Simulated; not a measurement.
# Cl10Pa2, r2SCAN: a self-consistent calculation at fixed positions

Program: an electronic-structure code (development build), plane waves with its own PAW datasets. The cell is strained, with displaced atoms. It was generated, and needn't be a real material.

## Input

Lengths are in Å, energies in eV and positions fractional. Keys for the starting density, mixing and convergence are left out.

```yaml
crystal:
  lattice:
    - [3.895199, 5.584475, 0.021636]
    - [3.942461, -5.617663, 0.017932]
    - [2.143172, -0.011875, -7.972412]
  atoms:
    - { symbol: Cl, position: [0.28562, 0.707863, 0.747667] }
    - { symbol: Cl, position: [0.714402, 0.305777, 0.251107] }
    - { symbol: Cl, position: [0.389347, 0.250929, 0.668658] }
    - { symbol: Cl, position: [0.758078, 0.626415, 0.843308] }
    - { symbol: Cl, position: [0.624653, 0.738522, 0.339556] }
    - { symbol: Cl, position: [0.263943, 0.379324, 0.16548] }
    - { symbol: Cl, position: [0.125268, 0.865301, 0.435056] }
    - { symbol: Cl, position: [0.132703, 0.876971, 0.057739] }
    - { symbol: Cl, position: [0.868584, 0.120305, 0.571031] }
    - { symbol: Cl, position: [0.865145, 0.124996, 0.932588] }
    - { symbol: Pa, position: [0.075256, 0.927563, 0.763488] }
    - { symbol: Pa, position: [0.929032, 0.069157, 0.251426] }
kpoints:
  mp_grid: { grid: [3, 3, 3], shift: [0.5, 0.5, 0.5] }
magnetization:
  spin_polarized: false
scf:
  occupations: { method: cold, width: 0.0227 }
  lower_state_search: "off"
hamiltonian:
  pseudopotentials: { kind: paw }
  xc: r2scan
basis:
  ecutwfc: 500
```

## Result

- Free energy: -38175.0333 eV per cell, -3181.2528 eV per atom (its zero depends on the PAW datasets)
- Energy extrapolated to zero smearing: -38175.0333 eV per cell
- Valence electrons: 96
- k-points at the start of the run: 14
- Spin: not polarised

Electrons near each atom are the smooth valence density's integral over a sphere (radii in Å: Cl 1.28, Pa 1.40). The spheres may overlap, only waves up to 11 Å⁻¹ are summed, and the values aren't ionic charges.

| Atom | Electrons |
|---|---|
| Cl 1 | 6.30 |
| Cl 2 | 6.24 |
| Cl 3 | 6.28 |
| Cl 4 | 6.33 |
| Cl 5 | 6.28 |
| Cl 6 | 6.26 |
| Cl 7 | 6.27 |
| Cl 8 | 6.35 |
| Cl 9 | 6.28 |
| Cl 10 | 6.29 |
| Pa 11 | 9.90 |
| Pa 12 | 9.72 |

Long-wave Fourier components of the smooth valence density, as its integral over the cell times exp(-iG·r), in electrons:

| h k l | d, Å | Re | Im |
|---|---|---|---|
| 0 0 1 | 7.983 | 1.03 | 0.54 |
| 0 1 0 | 6.301 | 21.9 | 0.77 |
| 1 0 0 | 6.254 | 22.0 | 0.37 |
| 1 -1 0 | 5.601 | 16.5 | -1.77 |
| 0 1 1 | 5.552 | -12.5 | 1.47 |
| 1 0 1 | 5.517 | 14.2 | -0.12 |
| 1 -1 -1 | 4.587 | -10.8 | 0.39 |
| 1 -1 1 | 4.583 | 11.9 | -2.15 |
| 0 1 -1 | 4.503 | 5.14 | -1.36 |
| 1 0 -1 | 4.487 | -4.03 | -0.88 |
| 0 0 2 | 3.992 | -18.9 | 1.90 |
| 1 1 1 | 3.821 | -1.03 | -0.23 |
| 1 1 0 | 3.789 | 27.7 | 0.84 |
| 0 1 2 | 3.751 | -11.4 | 1.77 |

This state isn't known to be the ground state.
